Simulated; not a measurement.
# Ni2Te2, r2SCAN +U: a self-consistent calculation at fixed positions

Program: an electronic-structure code (development build), plane waves with its own PAW datasets. The cell is a known structure type with other elements put in, at an estimated volume. It was generated, and needn't be a real material.

## Input

Lengths are in Å, energies in eV and positions fractional. Keys for the starting density, mixing and convergence are left out.

```yaml
crystal:
  lattice:
    - [2.84265534, 2.84265534, 0.0]
    - [-2.84265534, 2.84265534, 0.0]
    - [0.0, 0.0, 5.68531068]
  atoms:
    - { symbol: Ni, position: [0.0, 0.0, 0.0], spin: 2.0 }
    - { symbol: Ni, position: [0.5, 0.5, 0.5], spin: -2.0 }
    - { symbol: Te, position: [0.0, 0.0, 0.5] }
    - { symbol: Te, position: [0.5, 0.5, 0.0] }
kpoints:
  mp_grid: { grid: [5, 5, 3], shift: [0.5, 0.5, 0.5] }
magnetization:
  spin_polarized: true
scf:
  occupations: { method: gaussian, width: 0.0235 }
hamiltonian:
  pseudopotentials: { kind: paw }
  xc: r2scan
  hubbard:
    projectors: all-electron-ortho-atomic
    sites: [{ species: Ni, l: d, u_eff: 2.16 }]
basis:
  ecutwfc: 500
```

## Result

- Free energy: -25678.4643 eV per cell, -6419.6161 eV per atom (its zero depends on the PAW datasets)
- Energy extrapolated to zero smearing: -25678.4640 eV per cell
- Valence electrons: 68
- k-points at the start of the run: 38 (the crystal's symmetry wasn't imposed)
- Spin: collinear
- Total spin moment of the cell: about 0.0 μB

Electrons near each atom are the smooth valence density's integral over a sphere (radii in Å: Ni 1.38, Te 1.40). The spheres may overlap, only waves up to 11 Å⁻¹ are summed, and the values aren't ionic charges. The spin moments are the program's own, from other spheres that don't overlap.

| Atom | Electrons | Spin moment, μB |
|---|---|---|
| Ni 1 | 17.09 | 1.33 |
| Ni 2 | 17.09 | -1.33 |
| Te 3 | 14.03 | -0.05 |
| Te 4 | 14.03 | 0.05 |

Long-wave Fourier components of the smooth valence density, as the integral over the cell of the density times exp(-iG·r), in electrons:

| h k l | d, Å | Re | Im |
|---|---|---|---|
| 0 1 1 | 3.282 | 7.91 | 0.00 |
| 0 1 -1 | 3.282 | 7.91 | 0.00 |
| 1 0 1 | 3.282 | 7.91 | 0.00 |
| 1 0 -1 | 3.282 | 7.91 | 0.00 |
| 0 0 2 | 2.843 | 44.2 | 0.00 |
| 1 1 0 | 2.843 | 44.1 | 0.00 |
| 1 -1 0 | 2.843 | 44.1 | 0.00 |
| 0 2 0 | 2.010 | 33.1 | 0.00 |
| 1 1 2 | 2.010 | 33.2 | 0.00 |
| 1 1 -2 | 2.010 | 33.2 | 0.00 |
| 1 -1 2 | 2.010 | 33.1 | 0.00 |
| 1 -1 -2 | 2.010 | 33.1 | 0.00 |
| 2 0 0 | 2.010 | 33.1 | 0.00 |
| 0 1 3 | 1.714 | 8.81 | 0.00 |

This state isn't known to be the ground state.
